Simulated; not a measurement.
# Pb2Y6Al4, r2SCAN: a self-consistent calculation at fixed positions

Program: an electronic-structure code (development build), plane waves with its own PAW datasets. The cell is a known structure type with other elements put in, at an estimated volume. It was generated, and needn't be a real material.

## Input

Lengths are in Å, energies in eV and positions fractional. Keys for the starting density, mixing and convergence are left out.

```yaml
crystal:
  lattice:
    - [4.633033, 5.946166, 0.0]
    - [4.633033, -5.946166, 0.0]
    - [0.0, 0.0, -5.448596]
  atoms:
    - { symbol: Pb, position: [0.69275, 0.30725, 0.75] }
    - { symbol: Pb, position: [0.30725, 0.69275, 0.25] }
    - { symbol: "Y", position: [0.1099, 0.8901, 0.75] }
    - { symbol: "Y", position: [0.8901, 0.1099, 0.25] }
    - { symbol: "Y", position: [0.591, 0.8142, 0.75] }
    - { symbol: "Y", position: [0.409, 0.1858, 0.25] }
    - { symbol: "Y", position: [0.8142, 0.591, 0.25] }
    - { symbol: "Y", position: [0.1858, 0.409, 0.75] }
    - { symbol: Al, position: [0.149, 0.149, 0.0] }
    - { symbol: Al, position: [0.851, 0.851, 0.5] }
    - { symbol: Al, position: [0.851, 0.851, 0.0] }
    - { symbol: Al, position: [0.149, 0.149, 0.5] }
kpoints:
  mp_grid: { grid: [3, 3, 4], shift: [0.5, 0.5, 0.0] }
magnetization:
  spin_polarized: false
scf:
  occupations: { method: cold, width: 0.016 }
  lower_state_search: "off"
hamiltonian:
  pseudopotentials: { kind: paw }
  xc: r2scan
basis:
  ecutwfc: 500
```

## Result

- Free energy: -49143.9543 eV per cell, -4095.3295 eV per atom (its zero depends on the PAW datasets)
- Energy extrapolated to zero smearing: -49143.9540 eV per cell
- Valence electrons: 106
- k-points at the start of the run: 12
- Spin: not polarised

Electrons near each atom are the smooth valence density's integral over a sphere (radii in Å: Pb 1.40, Y 1.40, Al 1.40). The spheres may overlap, only waves up to 11 Å⁻¹ are summed, and the values aren't ionic charges.

| Atom | Electrons |
|---|---|
| Pb 1 | 12.02 |
| Pb 2 | 12.02 |
| Y 3 | 9.62 |
| Y 4 | 9.62 |
| Y 5 | 9.14 |
| Y 6 | 9.14 |
| Y 7 | 9.14 |
| Y 8 | 9.14 |
| Al 9 | 3.17 |
| Al 10 | 3.17 |
| Al 11 | 3.17 |
| Al 12 | 3.17 |

Long-wave Fourier components of the smooth valence density, as its integral over the cell times exp(-iG·r), in electrons:

| h k l | d, Å | Re | Im |
|---|---|---|---|
| 1 0 0 | 7.309 | 3.18 | 0.00 |
| 0 1 0 | 7.309 | 3.18 | 0.00 |
| 1 -1 0 | 5.946 | 0.28 | 0.00 |
| 1 1 0 | 4.633 | 9.06 | 0.00 |
| 0 1 1 | 4.368 | 4.10 | 0.00 |
| 0 1 -1 | 4.368 | -4.10 | 0.00 |
| 1 0 1 | 4.368 | -4.10 | 0.00 |
| 1 0 -1 | 4.368 | 4.10 | 0.00 |
| 1 -1 1 | 4.017 | -0.64 | 0.00 |
| 1 -1 -1 | 4.017 | 0.64 | 0.00 |
| 2 0 0 | 3.655 | -16.1 | 0.00 |
| 0 2 0 | 3.655 | -16.1 | 0.00 |
| 1 -2 0 | 3.645 | 16.2 | 0.00 |
| 2 -1 0 | 3.645 | 16.2 | 0.00 |

This state isn't known to be the ground state.
